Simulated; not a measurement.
# Zn4Ho2, r2SCAN: a self-consistent calculation at fixed positions

Program: an electronic-structure code (development build), plane waves with its own PAW datasets. The cell matches entry 2310226 of the Crystallography Open Database, at 1.028 times its volume per atom.

## Input

Lengths are in Å, energies in eV and positions fractional. Keys for the starting density, mixing and convergence are left out.

```yaml
crystal:
  lattice:
    - [-2.24859, 3.552025, 3.855806]
    - [4.497179, 0.0, 0.0]
    - [2.24859, 3.552025, -3.855806]
  atoms:
    - { symbol: Zn, position: [0.2073, 0.1663, 0.8747] }
    - { symbol: Zn, position: [0.6253, 0.1663, 0.2927] }
    - { symbol: Zn, position: [0.7927, 0.8337, 0.1253] }
    - { symbol: Zn, position: [0.3747, 0.8337, 0.7073] }
    - { symbol: Ho, position: [0.7781, 0.5281, 0.7219] }
    - { symbol: Ho, position: [0.2219, 0.4719, 0.2781] }
kpoints:
  mp_grid: { grid: [4, 5, 4], shift: [0.0, 0.0, 0.0] }
magnetization:
  spin_polarized: false
scf:
  occupations: { method: fermi_dirac }
  lower_state_search: standard
hamiltonian:
  pseudopotentials: { kind: paw }
  xc: r2scan
basis:
  ecutwfc: 500
```

## Result

- Free energy: -35961.0203 eV per cell, -5993.5034 eV per atom (its zero depends on the PAW datasets)
- Energy extrapolated to zero smearing: -35960.6173 eV per cell
- Valence electrons: 90
- k-points at the start of the run: 42 (the crystal's symmetry wasn't imposed)
- Spin: not polarised

Electrons near each atom are the smooth valence density's integral over a sphere (radii in Å: Zn 1.40, Ho 1.40). The spheres may overlap, only waves up to 11 Å⁻¹ are summed, and the values aren't ionic charges.

| Atom | Electrons |
|---|---|
| Zn 1 | 11.34 |
| Zn 2 | 11.34 |
| Zn 3 | 11.34 |
| Zn 4 | 11.34 |
| Ho 5 | 18.87 |
| Ho 6 | 18.87 |

Long-wave Fourier components of the smooth valence density, as its integral over the cell times exp(-iG·r), in electrons:

| h k l | d, Å | Re | Im |
|---|---|---|---|
| 0 0 1 | 5.225 | 3.11 | 0.00 |
| 1 0 0 | 5.225 | -3.11 | 0.00 |
| 1 -1 -1 | 3.885 | -11.7 | 0.00 |
| 0 1 0 | 3.885 | -11.7 | 0.00 |
| 1 0 -1 | 3.856 | 10.4 | 0.00 |
| 1 0 1 | 3.552 | 2.24 | 0.00 |
| 1 -1 -2 | 2.706 | 15.7 | 0.00 |
| 2 -1 -1 | 2.706 | -15.7 | 0.00 |
| 0 1 -1 | 2.706 | 15.7 | 0.00 |
| 1 1 0 | 2.706 | -15.7 | 0.00 |
| 0 1 2 | 2.621 | 37.7 | 0.00 |
| 2 -1 0 | 2.621 | 37.7 | 0.00 |
| 1 1 1 | 2.621 | 37.7 | 0.00 |
| 1 -1 1 | 2.621 | 37.7 | 0.00 |

This state isn't known to be the ground state.
